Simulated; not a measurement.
# Fe4InAl3, LDA: a self-consistent calculation at fixed positions

Program: an electronic-structure code (development build), plane waves with its own PAW datasets. The cell is a crystal's, with a point defect. It was generated, and needn't be a real material.

## Input

Lengths are in Å, energies in eV and positions fractional. Keys for the starting density, mixing and convergence are left out.

```yaml
crystal:
  lattice:
    - [3.023072, 3.008083, -3.002866]
    - [-3.038364, 3.064423, 3.043915]
    - [3.04285, 0.012879, 3.035522]
  atoms:
    - { symbol: Fe, position: [0.244807, 0.294054, 0.518118] }
    - { symbol: Fe, position: [0.667417, 0.688822, 0.56734] }
    - { symbol: Fe, position: [0.556839, 0.962048, 0.00417] }
    - { symbol: Fe, position: [0.995846, 0.506734, 0.027509] }
    - { symbol: In, position: [0.031889, 0.023531, 0.01242] }
    - { symbol: Al, position: [0.491304, 0.492337, 0.068517] }
    - { symbol: Al, position: [0.767459, 0.249973, 0.509459] }
    - { symbol: Al, position: [0.24829, 0.750047, 0.546698] }
kpoints:
  mp_grid: { grid: [4, 4, 4], shift: [0.0, 0.0, 0.5] }
magnetization:
  spin_polarized: false
scf:
  occupations: { method: gaussian, width: 0.0148 }
  lower_state_search: "off"
hamiltonian:
  pseudopotentials: { kind: paw }
  xc: lda
basis:
  ecutwfc: 420
```

## Result

- Free energy: -24674.6390 eV per cell, -3084.3299 eV per atom (its zero depends on the PAW datasets)
- Energy extrapolated to zero smearing: -24674.6379 eV per cell
- Valence electrons: 86
- k-points at the start of the run: 32
- Spin: not polarised

Electrons near each atom are the smooth valence density's integral over a sphere (radii in Å: Fe 1.40, In 1.40, Al 1.40). The spheres may overlap, only waves up to 11 Å⁻¹ are summed, and the values aren't ionic charges.

| Atom | Electrons |
|---|---|
| Fe 1 | 15.97 |
| Fe 2 | 15.92 |
| Fe 3 | 15.85 |
| Fe 4 | 15.77 |
| In 5 | 11.87 |
| Al 6 | 2.54 |
| Al 7 | 2.31 |
| Al 8 | 2.38 |

Long-wave Fourier components of the smooth valence density, as its integral over the cell times exp(-iG·r), in electrons:

| h k l | d, Å | Re | Im |
|---|---|---|---|
| 0 1 0 | 4.984 | -0.98 | 1.82 |
| 1 0 0 | 4.922 | 3.05 | 1.26 |
| 0 0 1 | 4.298 | 9.34 | 3.53 |
| 1 -1 0 | 4.281 | 9.92 | 12.3 |
| 0 1 1 | 3.260 | 11.2 | 2.75 |
| 0 1 -1 | 3.249 | 18.0 | 4.30 |
| 1 0 1 | 3.248 | 10.1 | 0.80 |
| 1 0 -1 | 3.228 | 15.5 | 9.78 |
| 1 -1 1 | 3.037 | -34.2 | 7.43 |
| 1 1 0 | 3.036 | -32.6 | -7.42 |
| 1 -1 -1 | 3.029 | -32.1 | -6.80 |
| 1 -2 0 | 2.596 | 1.30 | 8.10 |
| 2 -1 0 | 2.570 | -1.13 | -12.7 |
| 0 2 0 | 2.492 | 9.12 | 0.30 |

This state isn't known to be the ground state.
